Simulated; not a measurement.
# Rb2Cl6Mn, r2SCAN: a self-consistent calculation at fixed positions

Program: an electronic-structure code (development build), plane waves with its own PAW datasets. The cell is disordered. It was generated, and needn't be a real material.

## Input

Lengths are in Å, energies in eV and positions fractional. Keys for the starting density, mixing and convergence are left out.

```yaml
crystal:
  lattice:
    - [6.512938, 0.283061, -0.598469]
    - [-0.722732, 6.44728, -0.927578]
    - [0.787476, 0.170814, 5.558619]
  atoms:
    - { symbol: Rb, position: [0.755993, 0.85946, 0.31131] }
    - { symbol: Rb, position: [0.037964, 0.409738, 0.516305] }
    - { symbol: Cl, position: [0.991685, 0.148163, 0.959435] }
    - { symbol: Cl, position: [0.706428, 0.377254, 0.096981] }
    - { symbol: Cl, position: [0.329325, 0.135541, 0.130874] }
    - { symbol: Cl, position: [0.253545, 0.790942, 0.263046] }
    - { symbol: Cl, position: [0.619168, 0.048035, 0.847118] }
    - { symbol: Cl, position: [0.620352, 0.658537, 0.793532] }
    - { symbol: Mn, position: [0.526093, 0.301291, 0.529043] }
kpoints:
  mp_grid: { grid: [3, 3, 3], shift: [0.0, 0.0, 0.0] }
magnetization:
  spin_polarized: false
scf:
  occupations: { method: methfessel_paxton, width: 0.0805 }
  lower_state_search: "off"
hamiltonian:
  pseudopotentials: { kind: paw }
  xc: r2scan
basis:
  ecutwfc: 500
```

## Result

- Free energy: -16961.4814 eV per cell, -1884.6090 eV per atom (its zero depends on the PAW datasets)
- Energy extrapolated to zero smearing: -16961.4797 eV per cell
- Valence electrons: 75
- k-points at the start of the run: 14
- Spin: not polarised

Electrons near each atom are the smooth valence density's integral over a sphere (radii in Å: Rb 1.40, Cl 1.28, Mn 1.40). The spheres may overlap, only waves up to 11 Å⁻¹ are summed, and the values aren't ionic charges.

| Atom | Electrons |
|---|---|
| Rb 1 | 7.49 |
| Rb 2 | 7.47 |
| Cl 3 | 6.18 |
| Cl 4 | 6.23 |
| Cl 5 | 6.17 |
| Cl 6 | 6.19 |
| Cl 7 | 6.21 |
| Cl 8 | 6.19 |
| Mn 9 | 13.76 |

Long-wave Fourier components of the smooth valence density, as the integral over the cell of the density times exp(-iG·r), in electrons:

| h k l | d, Å | Re | Im |
|---|---|---|---|
| 1 0 0 | 6.531 | -13.5 | 10.8 |
| 0 1 0 | 6.494 | 1.41 | -15.3 |
| 0 0 1 | 5.567 | -3.74 | -4.97 |
| 1 -1 0 | 4.720 | 0.00 | -7.01 |
| 0 1 -1 | 4.510 | 6.52 | 7.62 |
| 1 1 0 | 4.497 | -0.04 | 3.10 |
| 1 0 1 | 4.332 | -1.35 | -2.75 |
| 1 0 -1 | 4.147 | 11.5 | 5.94 |
| 0 1 1 | 3.990 | 15.4 | -0.45 |
| 1 -1 1 | 3.837 | -4.07 | 7.49 |
| 1 1 -1 | 3.597 | 1.76 | -12.9 |
| 1 1 1 | 3.408 | 2.20 | -14.4 |
| 1 -1 -1 | 3.402 | 5.85 | 3.42 |
| 2 0 0 | 3.265 | 4.73 | -11.3 |

This state isn't known to be the ground state. Spin polarisation was switched off, and a magnetic state may lie much lower.
